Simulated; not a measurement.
# SbNaF6, PBE: a self-consistent calculation at fixed positions

Program: an electronic-structure code (development build), plane waves with its own PAW datasets. The cell matches entry 2101697 of the Crystallography Open Database, at 1.043 times its volume per atom.

## Input

Lengths are in Å, energies in eV and positions fractional. Keys for the starting density, mixing and convergence are left out.

```yaml
crystal:
  lattice:
    - [0.0, 4.156535, 4.156535]
    - [4.156535, 0.0, 4.156535]
    - [4.156535, 4.156535, 0.0]
  atoms:
    - { symbol: Sb, position: [0.0, 0.0, 0.0] }
    - { symbol: Na, position: [0.5, 0.5, 0.5] }
    - { symbol: F, position: [0.774, 0.226, 0.226] }
    - { symbol: F, position: [0.226, 0.774, 0.226] }
    - { symbol: F, position: [0.226, 0.774, 0.774] }
    - { symbol: F, position: [0.774, 0.226, 0.774] }
    - { symbol: F, position: [0.226, 0.226, 0.774] }
    - { symbol: F, position: [0.774, 0.774, 0.226] }
kpoints:
  mp_grid: { grid: [4, 4, 4], shift: [0.0, 0.0, 0.0] }
magnetization:
  spin_polarized: false
scf:
  occupations: { method: fermi_dirac }
  lower_state_search: "off"
hamiltonian:
  pseudopotentials: { kind: paw }
  xc: pbe
basis:
  ecutwfc: 420
```

## Result

- Free energy: -12824.3420 eV per cell, -1603.0428 eV per atom (its zero depends on the PAW datasets)
- Energy extrapolated to zero smearing: -12824.3420 eV per cell
- Valence electrons: 66
- k-points at the start of the run: 8
- Spin: not polarised

Electrons near each atom are the smooth valence density's integral over a sphere (radii in Å: Sb 1.40, Na 1.40, F 0.96). The spheres may overlap, only waves up to 11 Å⁻¹ are summed, and the values aren't ionic charges.

| Atom | Electrons |
|---|---|
| Sb 1 | 14.51 |
| Na 2 | 8.35 |
| F 3 | 6.76 |
| F 4 | 6.76 |
| F 5 | 6.76 |
| F 6 | 6.76 |
| F 7 | 6.76 |
| F 8 | 6.76 |

Long-wave Fourier components of the smooth valence density, as its integral over the cell times exp(-iG·r), in electrons:

| h k l | d, Å | Re | Im |
|---|---|---|---|
| 0 0 1 | 4.800 | 9.46 | 0.00 |
| 0 1 0 | 4.800 | 9.46 | 0.00 |
| 1 0 0 | 4.800 | 9.46 | 0.00 |
| 1 1 1 | 4.800 | 9.46 | 0.00 |
| 0 1 1 | 4.157 | 30.9 | 0.00 |
| 1 0 1 | 4.157 | 30.9 | 0.00 |
| 1 1 0 | 4.157 | 30.9 | 0.00 |
| 0 1 -1 | 2.939 | 5.23 | 0.00 |
| 1 0 -1 | 2.939 | 5.23 | 0.00 |
| 1 1 2 | 2.939 | 5.23 | 0.00 |
| 1 2 1 | 2.939 | 5.23 | 0.00 |
| 1 -1 0 | 2.939 | 5.23 | 0.00 |
| 2 1 1 | 2.939 | 5.23 | 0.00 |
| 0 0 2 | 2.400 | -13.8 | 0.00 |

This state isn't known to be the ground state.
